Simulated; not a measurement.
# B4Re4La2, revPBE with spin-orbit coupling: a self-consistent calculation at fixed positions

Program: an electronic-structure code (development build), plane waves with its own PAW datasets. The cell is a known structure type with other elements put in, at an estimated volume. It was generated, and needn't be a real material.

## Input

Lengths are in Å, energies in eV and positions fractional. Keys for the starting density, mixing and convergence are left out.

```yaml
crystal:
  lattice:
    - [0.0, 3.803274, 0.0]
    - [3.886436, 0.0, 0.0]
    - [1.943218, 1.901637, -9.651409]
  atoms:
    - { symbol: B, position: [0.606, 0.356, 0.288] }
    - { symbol: B, position: [0.394, 0.644, 0.712] }
    - { symbol: Re, position: [0.9629, 0.7129, 0.5742] }
    - { symbol: Re, position: [0.0371, 0.2871, 0.4258] }
    - { symbol: Re, position: [0.4619, 0.2119, 0.5762] }
    - { symbol: Re, position: [0.5381, 0.7881, 0.4238] }
    - { symbol: La, position: [0.165, 0.915, 0.17] }
    - { symbol: La, position: [0.835, 0.085, 0.83] }
    - { symbol: B, position: [0.716, 0.466, 0.068] }
    - { symbol: B, position: [0.284, 0.534, 0.932] }
kpoints:
  mp_grid: { grid: [5, 5, 2], shift: [0.0, 0.5, 0.0] }
magnetization:
  noncollinear: true
  spin_orbit: true
scf:
  occupations: { method: cold, width: 0.151 }
hamiltonian:
  pseudopotentials: { kind: paw_fr }
  xc: revpbe
basis:
  ecutwfc: 420
```

## Result

- Free energy: -56763.7002 eV per cell, -5676.3700 eV per atom (its zero depends on the PAW datasets)
- Energy extrapolated to zero smearing: -56763.6990 eV per cell
- Valence electrons: 94
- k-points at the start of the run: 26
- Spin: spinor wavefunctions, with every site's spin moment under 0.01 μB

Electrons near each atom are the smooth valence density's integral over a sphere (radii in Å: B 1.15, Re 1.40, La 1.40). The spheres may overlap, only waves up to 11 Å⁻¹ are summed, and the values aren't ionic charges.

| Atom | Electrons |
|---|---|
| B 1 | 2.88 |
| B 2 | 2.88 |
| Re 3 | 14.73 |
| Re 4 | 14.73 |
| Re 5 | 14.70 |
| Re 6 | 14.70 |
| La 7 | 8.37 |
| La 8 | 8.37 |
| B 9 | 2.45 |
| B 10 | 2.45 |

Long-wave Fourier components of the smooth valence density, as its integral over the cell times exp(-iG·r), in electrons:

| h k l | d, Å | Re | Im |
|---|---|---|---|
| 0 0 1 | 9.651 | -36.9 | 0.00 |
| 0 0 2 | 4.826 | 18.7 | 0.00 |
| 0 1 0 | 3.810 | 4.05 | 0.00 |
| 0 1 1 | 3.810 | 4.05 | 0.00 |
| 1 0 0 | 3.732 | 2.08 | 0.00 |
| 1 0 1 | 3.732 | -2.08 | 0.00 |
| 0 1 2 | 3.327 | -0.22 | 0.00 |
| 0 1 -1 | 3.327 | -0.22 | 0.00 |
| 1 0 2 | 3.274 | -5.88 | 0.00 |
| 1 0 -1 | 3.274 | 5.88 | 0.00 |
| 0 0 3 | 3.217 | -11.7 | 0.00 |
| 0 1 3 | 2.739 | -6.50 | 0.00 |
| 0 1 -2 | 2.739 | -6.50 | 0.00 |
| 1 0 3 | 2.709 | -3.76 | 0.00 |

This state isn't known to be the ground state.
